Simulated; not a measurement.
# Zn4C2, PBE: a self-consistent calculation at fixed positions

Program: an electronic-structure code (development build), plane waves with its own PAW datasets. The cell is a known structure type with other elements put in, at an estimated volume. It was generated, and needn't be a real material.

## Input

Lengths are in Å, energies in eV and positions fractional. Keys for the starting density, mixing and convergence are left out.

```yaml
crystal:
  lattice:
    - [3.173928, 0.0, 0.0]
    - [0.0, 4.871715, 0.0]
    - [0.0, 0.0, 4.788667]
  atoms:
    - { symbol: Zn, position: [0.0, 0.347, 0.258] }
    - { symbol: Zn, position: [0.5, 0.153, 0.758] }
    - { symbol: Zn, position: [0.0, 0.653, 0.742] }
    - { symbol: Zn, position: [0.5, 0.847, 0.242] }
    - { symbol: C, position: [0.0, 0.0, 0.0] }
    - { symbol: C, position: [0.5, 0.5, 0.5] }
kpoints:
  mp_grid: { grid: [6, 4, 4], shift: [0.5, 0.0, 0.0] }
magnetization:
  spin_polarized: false
scf:
  occupations: { method: fermi_dirac }
  lower_state_search: "off"
hamiltonian:
  pseudopotentials: { kind: paw }
  xc: pbe
basis:
  ecutwfc: 420
```

## Result

- Free energy: -13773.7325 eV per cell, -2295.6221 eV per atom (its zero depends on the PAW datasets)
- Energy extrapolated to zero smearing: -13773.7175 eV per cell
- Valence electrons: 56
- k-points at the start of the run: 27
- Spin: not polarised

Electrons near each atom are the smooth valence density's integral over a sphere (radii in Å: Zn 1.40, C 1.06). The spheres may overlap, only waves up to 11 Å⁻¹ are summed, and the values aren't ionic charges.

| Atom | Electrons |
|---|---|
| Zn 1 | 11.58 |
| Zn 2 | 11.58 |
| Zn 3 | 11.58 |
| Zn 4 | 11.58 |
| C 5 | 3.81 |
| C 6 | 3.81 |

Long-wave Fourier components of the smooth valence density, as its integral over the cell times exp(-iG·r), in electrons:

| h k l | d, Å | Re | Im |
|---|---|---|---|
| 0 1 1 | 3.415 | 6.59 | 0.00 |
| 0 1 -1 | 3.415 | 6.59 | 0.00 |
| 1 1 0 | 2.659 | -13.8 | 0.00 |
| 1 -1 0 | 2.659 | -13.8 | 0.00 |
| 1 0 1 | 2.646 | 2.54 | 0.00 |
| 1 0 -1 | 2.646 | 2.54 | 0.00 |
| 0 2 0 | 2.436 | -6.64 | 0.00 |
| 0 0 2 | 2.394 | -25.7 | 0.00 |
| 1 1 1 | 2.325 | -23.5 | 0.00 |
| 1 1 -1 | 2.325 | 23.5 | 0.00 |
| 1 -1 1 | 2.325 | 23.5 | 0.00 |
| 1 -1 -1 | 2.325 | -23.5 | 0.00 |
| 0 2 1 | 2.171 | 25.6 | 0.00 |
| 0 2 -1 | 2.171 | -25.6 | 0.00 |

This state isn't known to be the ground state.
